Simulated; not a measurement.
# Sb2Al2K4, PBE: a self-consistent calculation at fixed positions

Program: an electronic-structure code (development build), plane waves with its own PAW datasets. The cell is a known structure type with other elements put in, at an estimated volume. It was generated, and needn't be a real material.

## Input

Lengths are in Å, energies in eV and positions fractional. Keys for the starting density, mixing and convergence are left out.

```yaml
crystal:
  lattice:
    - [5.082335, 3.984865, 0.0]
    - [5.082335, -3.984865, 0.0]
    - [0.0, 0.0, -6.177733]
  atoms:
    - { symbol: Sb, position: [0.24794, 0.75206, 0.75] }
    - { symbol: Sb, position: [0.75206, 0.24794, 0.25] }
    - { symbol: Al, position: [0.5, 0.5, 0.0] }
    - { symbol: Al, position: [0.5, 0.5, 0.5] }
    - { symbol: K, position: [0.69043, 0.96835, 0.75] }
    - { symbol: K, position: [0.30957, 0.03165, 0.25] }
    - { symbol: K, position: [0.96835, 0.69043, 0.25] }
    - { symbol: K, position: [0.03165, 0.30957, 0.75] }
kpoints:
  mp_grid: { grid: [3, 3, 3], shift: [0.0, 0.0, 0.5] }
magnetization:
  spin_polarized: false
scf:
  occupations: { method: fermi_dirac }
  lower_state_search: "off"
hamiltonian:
  pseudopotentials: { kind: paw }
  xc: pbe
basis:
  ecutwfc: 420
```

## Result

- Free energy: -20194.9932 eV per cell, -2524.3741 eV per atom (its zero depends on the PAW datasets)
- Energy extrapolated to zero smearing: -20194.8738 eV per cell
- Valence electrons: 72
- k-points at the start of the run: 8
- Spin: not polarised

Electrons near each atom are the smooth valence density's integral over a sphere (radii in Å: Sb 1.40, Al 1.40, K 1.40). The spheres may overlap, only waves up to 11 Å⁻¹ are summed, and the values aren't ionic charges.

| Atom | Electrons |
|---|---|
| Sb 1 | 13.29 |
| Sb 2 | 13.29 |
| Al 3 | 2.05 |
| Al 4 | 2.05 |
| K 5 | 7.87 |
| K 6 | 7.87 |
| K 7 | 7.87 |
| K 8 | 7.87 |

Long-wave Fourier components of the smooth valence density, as its integral over the cell times exp(-iG·r), in electrons:

| h k l | d, Å | Re | Im |
|---|---|---|---|
| 0 1 0 | 6.272 | 5.43 | 0.00 |
| 1 0 0 | 6.272 | 5.43 | 0.00 |
| 1 1 0 | 5.082 | 12.8 | 0.00 |
| 0 1 1 | 4.401 | -13.4 | 0.00 |
| 0 1 -1 | 4.401 | 13.4 | 0.00 |
| 1 0 1 | 4.401 | 13.4 | 0.00 |
| 1 0 -1 | 4.401 | -13.4 | 0.00 |
| 1 -1 0 | 3.985 | -23.8 | 0.00 |
| 1 -1 1 | 3.349 | -21.0 | 0.00 |
| 1 -1 -1 | 3.349 | 21.0 | 0.00 |
| 0 2 0 | 3.136 | -15.3 | 0.00 |
| 2 0 0 | 3.136 | -15.3 | 0.00 |
| 1 2 0 | 3.118 | -14.2 | 0.00 |
| 2 1 0 | 3.118 | -14.2 | 0.00 |

This state isn't known to be the ground state.
